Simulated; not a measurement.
# S2CrK, a composed functional: a self-consistent calculation at fixed positions

Program: an electronic-structure code (development build), plane waves with its own PAW datasets. The cell is a known structure type with other elements put in, then strained and with its atoms displaced. It was generated, and needn't be a real material.

## Input

Lengths are in Å, energies in eV and positions fractional. Keys for the starting density, mixing and convergence are left out.

```yaml
crystal:
  lattice:
    - [0.01238, 3.683658, -0.026804]
    - [3.177709, -1.831106, 0.028319]
    - [-1.087078, 1.890385, -7.169298]
  atoms:
    - { symbol: S, position: [0.774046, 0.648935, 0.15185], spin: 0.0 }
    - { symbol: S, position: [0.190526, 0.186104, 0.799865], spin: 0.0 }
    - { symbol: Cr, position: [0.470452, 0.998168, 0.985646], spin: 3.0 }
    - { symbol: K, position: [0.899413, 0.403883, 0.505384], spin: 0.0 }
kpoints:
  mp_grid: { grid: [3, 3, 2], shift: [0, 0, 0] }
magnetization:
  spin_polarized: true
scf:
  occupations: { method: methfessel_paxton, width: 0.1915 }
hamiltonian:
  pseudopotentials: { kind: paw }
  xc: { exchange: pbesol, correlation: pbesol, exx: { coeff: 0.356 } }
basis:
  ecutwfc: 420
```

## Result

The hybrid ran on the mesh above. Its free energy and density were then corrected to a 6×6×3 mesh, by adding the change that a PBEsol run showed between the two meshes.

- Free energy: -6676.7581 eV per cell, -1669.1895 eV per atom (its zero depends on the PAW datasets)
- Valence electrons: 35
- k-points at the start of the run: 10
- Spin: collinear
- Total spin moment of the cell: about 3.0 μB

Electrons near each atom are the smooth valence density's integral over a sphere (radii in Å: S 1.32, Cr 1.40, K 1.40). The spheres may overlap, only waves up to 11 Å⁻¹ are summed, and the values aren't ionic charges. The spin moments are the program's own, from other spheres that don't overlap.

| Atom | Electrons | Spin moment, μB |
|---|---|---|
| S 1 | 5.47 | -0.10 |
| S 2 | 5.45 | -0.10 |
| Cr 3 | 13.26 | 2.80 |
| K 4 | 7.89 | 0.00 |

Long-wave Fourier components of the smooth valence density, as its integral over the cell times exp(-iG·r), in electrons:

| h k l | d, Å | Re | Im |
|---|---|---|---|
| 0 0 1 | 7.150 | 9.60 | 2.15 |
| 0 0 2 | 3.575 | 11.8 | 0.19 |
| 1 0 0 | 3.159 | -3.65 | 1.52 |
| 1 -1 1 | 3.152 | -3.44 | -2.63 |
| 0 1 0 | 3.145 | 4.61 | -3.22 |
| 1 0 1 | 3.071 | -8.03 | -4.05 |
| 0 1 -1 | 3.060 | 8.63 | 0.41 |
| 1 -1 0 | 3.034 | -9.64 | -3.83 |
| 1 -1 2 | 2.755 | -16.7 | -2.49 |
| 1 0 -1 | 2.737 | -15.7 | -3.54 |
| 0 1 1 | 2.727 | 15.4 | 5.66 |
| 1 0 2 | 2.574 | -1.98 | 0.29 |
| 0 1 -2 | 2.568 | 2.13 | -4.72 |
| 1 -1 -1 | 2.533 | -1.66 | -1.98 |

This state isn't known to be the ground state.
